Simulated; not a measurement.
# Gd2Ge2, LDA: a self-consistent calculation at fixed positions

Program: an electronic-structure code (development build), plane waves with its own PAW datasets. The cell is a known structure type with other elements put in, at an estimated volume. It was generated, and needn't be a real material.

## Input

Lengths are in Å, energies in eV and positions fractional. Keys for the starting density, mixing and convergence are left out.

```yaml
crystal:
  lattice:
    - [4.36397339, 0.0, 0.0]
    - [2.18198669, -5.44028403, 0.0]
    - [0.0, 0.0, -7.9922915]
  atoms:
    - { symbol: Gd, position: [0.1413, 0.7174, 0.75], spin: 7, spin_axis: [1.0, 0.0, 0.0] }
    - { symbol: Gd, position: [0.8587, 0.2826, 0.25], spin: 7, spin_axis: [1.0, 0.0, 0.0] }
    - { symbol: Ge, position: [0.422, 0.156, 0.75] }
    - { symbol: Ge, position: [0.578, 0.844, 0.25] }
kpoints:
  mp_grid: { grid: [5, 4, 3], shift: [0.5, 0.0, 0.0] }
magnetization:
  noncollinear: true
  spin_orbit: false
  spin_spiral: { q: [0.0, 0.0, 0.0] }
scf:
  occupations: { method: fermi_dirac }
hamiltonian:
  pseudopotentials: { kind: paw }
  xc: lda
basis:
  ecutwfc: 420
```

## Result

- Free energy: -26682.1020 eV per cell, -6670.5255 eV per atom (its zero depends on the PAW datasets)
- Energy extrapolated to zero smearing: -26681.9486 eV per cell
- Valence electrons: 64
- k-points at the start of the run: 22
- Spin: spinor wavefunctions

Electrons near each atom are the smooth valence density's integral over a sphere (radii in Å: Gd 1.40, Ge 1.40). The spheres may overlap, only waves up to 11 Å⁻¹ are summed, and the values aren't ionic charges. The spin moments are the program's own, under a smooth weight round each atom that overlaps its neighbours', so an atom can show some of a neighbour's spin and they needn't add up to the total. Each is in the spiral's frame at its atom.

| Atom | Electrons | Spin moment (x, y, z), μB |
|---|---|---|
| Gd 1 | 15.56 | 6.45, 0.00, 0.00 |
| Gd 2 | 15.56 | 6.45, 0.00, 0.00 |
| Ge 3 | 12.61 | -0.01, 0.00, 0.00 |
| Ge 4 | 12.61 | -0.01, 0.00, 0.00 |

Long-wave Fourier components of the smooth valence density, as its integral over the cell times exp(-iG·r), in electrons:

| h k l | d, Å | Re | Im |
|---|---|---|---|
| 0 1 0 | 5.440 | 7.86 | 0.00 |
| 0 1 1 | 4.497 | -6.93 | 0.00 |
| 0 1 -1 | 4.497 | 6.93 | 0.00 |
| 1 0 0 | 4.050 | -3.76 | 0.00 |
| 1 1 0 | 4.050 | -3.76 | 0.00 |
| 0 0 2 | 3.996 | -47.8 | 0.00 |
| 1 0 1 | 3.613 | 28.5 | 0.00 |
| 1 0 -1 | 3.613 | -28.5 | 0.00 |
| 1 1 1 | 3.613 | -28.5 | 0.00 |
| 1 1 -1 | 3.613 | 28.5 | 0.00 |
| 0 1 2 | 3.221 | -6.65 | 0.00 |
| 0 1 -2 | 3.221 | -6.65 | 0.00 |
| 1 0 2 | 2.845 | 3.81 | 0.00 |
| 1 0 -2 | 2.845 | 3.81 | 0.00 |

This state isn't known to be the ground state.
